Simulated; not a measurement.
# PdCr2Ag2, LDA: a self-consistent calculation at fixed positions

Program: an electronic-structure code (development build), plane waves with its own PAW datasets. The cell is a known structure type with other elements put in, at an estimated volume. It was generated, and needn't be a real material.

## Input

Lengths are in Å, energies in eV and positions fractional. Keys for the starting density, mixing and convergence are left out.

```yaml
crystal:
  lattice:
    - [0.0, 3.155496, 0.0]
    - [4.778541, 0.0, 0.0]
    - [2.389271, 1.577748, -5.191446]
  atoms:
    - { symbol: Pd, position: [0.0, 0.0, 0.0] }
    - { symbol: Cr, position: [0.3627, 0.8627, 0.2746] }
    - { symbol: Cr, position: [0.6373, 0.1373, 0.7254] }
    - { symbol: Ag, position: [0.35758, 0.35758, 0.28484] }
    - { symbol: Ag, position: [0.64242, 0.64242, 0.71516] }
kpoints:
  mp_grid: { grid: [6, 4, 4], shift: [0.5, 0.0, 0.0] }
magnetization:
  spin_polarized: false
scf:
  occupations: { method: fermi_dirac }
  lower_state_search: "off"
hamiltonian:
  pseudopotentials: { kind: paw }
  xc: lda
basis:
  ecutwfc: 420
```

## Result

- Free energy: -28398.3430 eV per cell, -5679.6686 eV per atom (its zero depends on the PAW datasets)
- Energy extrapolated to zero smearing: -28398.2176 eV per cell
- Valence electrons: 84
- k-points at the start of the run: 30
- Spin: not polarised

Electrons near each atom are the smooth valence density's integral over a sphere (radii in Å: Pd 1.40, Cr 1.40, Ag 1.40). The spheres may overlap, only waves up to 11 Å⁻¹ are summed, and the values aren't ionic charges.

| Atom | Electrons |
|---|---|
| Pd 1 | 18.30 |
| Cr 2 | 14.25 |
| Cr 3 | 14.25 |
| Ag 4 | 18.24 |
| Ag 5 | 18.24 |

Long-wave Fourier components of the smooth valence density, as its integral over the cell times exp(-iG·r), in electrons:

| h k l | d, Å | Re | Im |
|---|---|---|---|
| 0 0 1 | 5.191 | 4.53 | 0.00 |
| 0 1 0 | 4.341 | 9.86 | 0.00 |
| 0 1 1 | 4.341 | 9.86 | 0.00 |
| 1 0 0 | 3.019 | -16.4 | 0.00 |
| 1 0 1 | 3.019 | -16.4 | 0.00 |
| 0 1 2 | 2.803 | 17.2 | 0.00 |
| 0 1 -1 | 2.803 | 17.2 | 0.00 |
| 1 1 1 | 2.633 | 15.8 | 0.00 |
| 1 -1 0 | 2.633 | 15.8 | 0.00 |
| 0 0 2 | 2.596 | -26.2 | 0.00 |
| 0 2 1 | 2.389 | 45.5 | 0.00 |
| 1 1 0 | 2.348 | 6.98 | 0.00 |
| 1 1 2 | 2.348 | 6.98 | 0.00 |
| 1 -1 1 | 2.348 | 6.98 | 0.00 |

This state isn't known to be the ground state.
